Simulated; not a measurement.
# Cu4Sc4O8, PBE +U: a self-consistent calculation at fixed positions

Program: an electronic-structure code (development build), plane waves with its own PAW datasets. The cell matches entry 4000168 of the Crystallography Open Database, at 1.002 times its volume per atom.

## Input

Lengths are in Å, energies in eV and positions fractional. Keys for the starting density, mixing and convergence are left out.

```yaml
crystal:
  lattice:
    - [1.62479762, 2.81423433, 0.0]
    - [-1.62479762, 2.81423433, 11.44443554]
    - [3.24959523, 0.0, 11.44443554]
  atoms:
    - { symbol: Cu, position: [0.375, 0.2917, 0.9583] }
    - { symbol: Cu, position: [0.875, 0.7917, 0.4583] }
    - { symbol: Cu, position: [0.12495, 0.20835, 0.54165] }
    - { symbol: Cu, position: [0.62495, 0.70835, 0.04165] }
    - { symbol: Sc, position: [0.0, 0.0, 0.0] }
    - { symbol: Sc, position: [0.5, 0.5, 0.5] }
    - { symbol: Sc, position: [0.25, 0.75, 0.75] }
    - { symbol: Sc, position: [0.75, 0.25, 0.25] }
    - { symbol: O, position: [0.455, 0.2117, 0.8783] }
    - { symbol: O, position: [0.955, 0.7117, 0.3783] }
    - { symbol: O, position: [0.20495, 0.12835, 0.46165] }
    - { symbol: O, position: [0.70495, 0.62835, 0.96165] }
    - { symbol: O, position: [0.295, 0.3717, 0.0383] }
    - { symbol: O, position: [0.795, 0.8717, 0.5383] }
    - { symbol: O, position: [0.04505, 0.28835, 0.62165] }
    - { symbol: O, position: [0.54505, 0.78835, 0.12165] }
kpoints:
  mp_grid: { grid: [6, 4, 4], shift: [0.0, 0.5, 0.5] }
magnetization:
  spin_polarized: true
scf:
  occupations: { method: gaussian, width: 0.1799 }
hamiltonian:
  pseudopotentials: { kind: paw }
  xc: pbe
  hubbard:
    projectors: all-electron-ortho-atomic
    sites: [{ species: Cu, l: d, u_eff: 4.53 }]
basis:
  ecutwfc: 420
```

## Result

- Free energy: -39599.0835 eV per cell, -2474.9427 eV per atom (its zero depends on the PAW datasets)
- Energy extrapolated to zero smearing: -39599.0835 eV per cell
- Valence electrons: 168
- k-points at the start of the run: 48
- Spin: collinear, with every site's spin moment under 0.01 μB

Electrons near each atom are the smooth valence density's integral over a sphere (radii in Å: Cu 1.40, Sc 1.40, O 0.95). The spheres may overlap, only waves up to 11 Å⁻¹ are summed, and the values aren't ionic charges.

| Atom | Electrons |
|---|---|
| Cu 1 | 19.01 |
| Cu 2 | 19.01 |
| Cu 3 | 19.01 |
| Cu 4 | 19.01 |
| Sc 5 | 9.87 |
| Sc 6 | 9.87 |
| Sc 7 | 9.87 |
| Sc 8 | 9.87 |
| O 9 | 5.76 |
| O 10 | 5.76 |
| O 11 | 5.76 |
| O 12 | 5.76 |
| O 13 | 5.76 |
| O 14 | 5.76 |
| O 15 | 5.76 |
| O 16 | 5.76 |

Long-wave Fourier components of the smooth valence density, as its integral over the cell times exp(-iG·r), in electrons:

| h k l | d, Å | Re | Im |
|---|---|---|---|
| 0 2 2 | 5.722 | -14.6 | 0.00 |
| 0 4 4 | 2.861 | 59.3 | 0.00 |
| 1 1 0 | 2.814 | -21.8 | 0.00 |
| 1 0 1 | 2.814 | -21.8 | -0.01 |
| 0 1 -1 | 2.814 | -21.9 | 0.01 |
| 1 0 -1 | 2.733 | -63.9 | 0.00 |
| 1 2 1 | 2.733 | 63.9 | 0.00 |
| 1 -1 0 | 2.733 | 63.9 | 0.02 |
| 1 1 2 | 2.733 | -63.9 | -0.02 |
| 0 2 0 | 2.733 | -63.9 | 0.02 |
| 0 0 2 | 2.733 | 63.9 | 0.02 |
| 1 3 2 | 2.525 | 41.4 | 0.00 |
| 1 -1 -2 | 2.525 | 41.4 | 0.00 |
| 1 -2 -1 | 2.525 | 41.4 | 0.00 |

This state isn't known to be the ground state.
